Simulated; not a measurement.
# TlCoF4, r2SCAN0: a self-consistent calculation at fixed positions

Program: an electronic-structure code (development build), plane waves with its own PAW datasets. The cell is a known structure type with other elements put in, at an estimated volume. It was generated, and needn't be a real material.

## Input

Lengths are in Å, energies in eV and positions fractional. Keys for the starting density, mixing and convergence are left out.

```yaml
crystal:
  lattice:
    - [3.610372, 0.0, 0.0]
    - [0.0, 3.610372, 0.0]
    - [0.0, 0.0, 6.370657]
  atoms:
    - { symbol: Tl, position: [0.0, 0.0, 0.0] }
    - { symbol: Co, position: [0.5, 0.5, 0.5], spin: 3.0 }
    - { symbol: F, position: [0.5, 0.0, 0.5] }
    - { symbol: F, position: [0.0, 0.5, 0.5] }
    - { symbol: F, position: [0.5, 0.5, 0.215] }
    - { symbol: F, position: [0.5, 0.5, 0.785] }
kpoints:
  mp_grid: { grid: [3, 3, 2], shift: [0, 0, 0] }
magnetization:
  spin_polarized: true
scf:
  occupations: { method: fermi_dirac }
hamiltonian:
  pseudopotentials: { kind: paw }
  xc: r2scan0
basis:
  ecutwfc: 500
```

## Result

- Free energy: -19823.8113 eV per cell, -3303.9685 eV per atom (its zero depends on the PAW datasets)
- Energy extrapolated to zero smearing: -19823.8113 eV per cell
- Valence electrons: 58
- k-points at the start of the run: 6
- Spin: collinear
- Total spin moment of the cell: about 4.0 μB

Electrons near each atom are the smooth valence density's integral over a sphere (radii in Å: Tl 1.40, Co 1.39, F 0.96). The spheres may overlap, only waves up to 11 Å⁻¹ are summed, and the values aren't ionic charges. The spin moments are the program's own, from other spheres that don't overlap.

| Atom | Electrons | Spin moment, μB |
|---|---|---|
| Tl 1 | 11.10 | 0.00 |
| Co 2 | 18.31 | 3.23 |
| F 3 | 6.89 | 0.14 |
| F 4 | 6.89 | 0.14 |
| F 5 | 6.78 | 0.13 |
| F 6 | 6.78 | 0.13 |

Long-wave Fourier components of the smooth valence density, as its integral over the cell times exp(-iG·r), in electrons:

| h k l | d, Å | Re | Im |
|---|---|---|---|
| 0 0 1 | 6.371 | -14.9 | 0.00 |
| 0 1 0 | 3.610 | -17.0 | 0.00 |
| 1 0 0 | 3.610 | -17.0 | 0.00 |
| 0 0 2 | 3.185 | 21.0 | 0.00 |
| 0 1 1 | 3.141 | 17.2 | 0.00 |
| 0 1 -1 | 3.141 | 17.2 | 0.00 |
| 1 0 1 | 3.141 | 17.2 | 0.00 |
| 1 0 -1 | 3.141 | 17.2 | 0.00 |
| 1 1 0 | 2.553 | 16.9 | 0.00 |
| 1 -1 0 | 2.553 | 16.9 | 0.00 |
| 0 1 2 | 2.389 | 3.16 | 0.00 |
| 0 1 -2 | 2.389 | 3.16 | 0.00 |
| 1 0 2 | 2.389 | 3.16 | 0.00 |
| 1 0 -2 | 2.389 | 3.16 | 0.00 |

This state isn't known to be the ground state. A hybrid can settle in a wrong state on a partly filled d or f shell, so these values are doubtful.
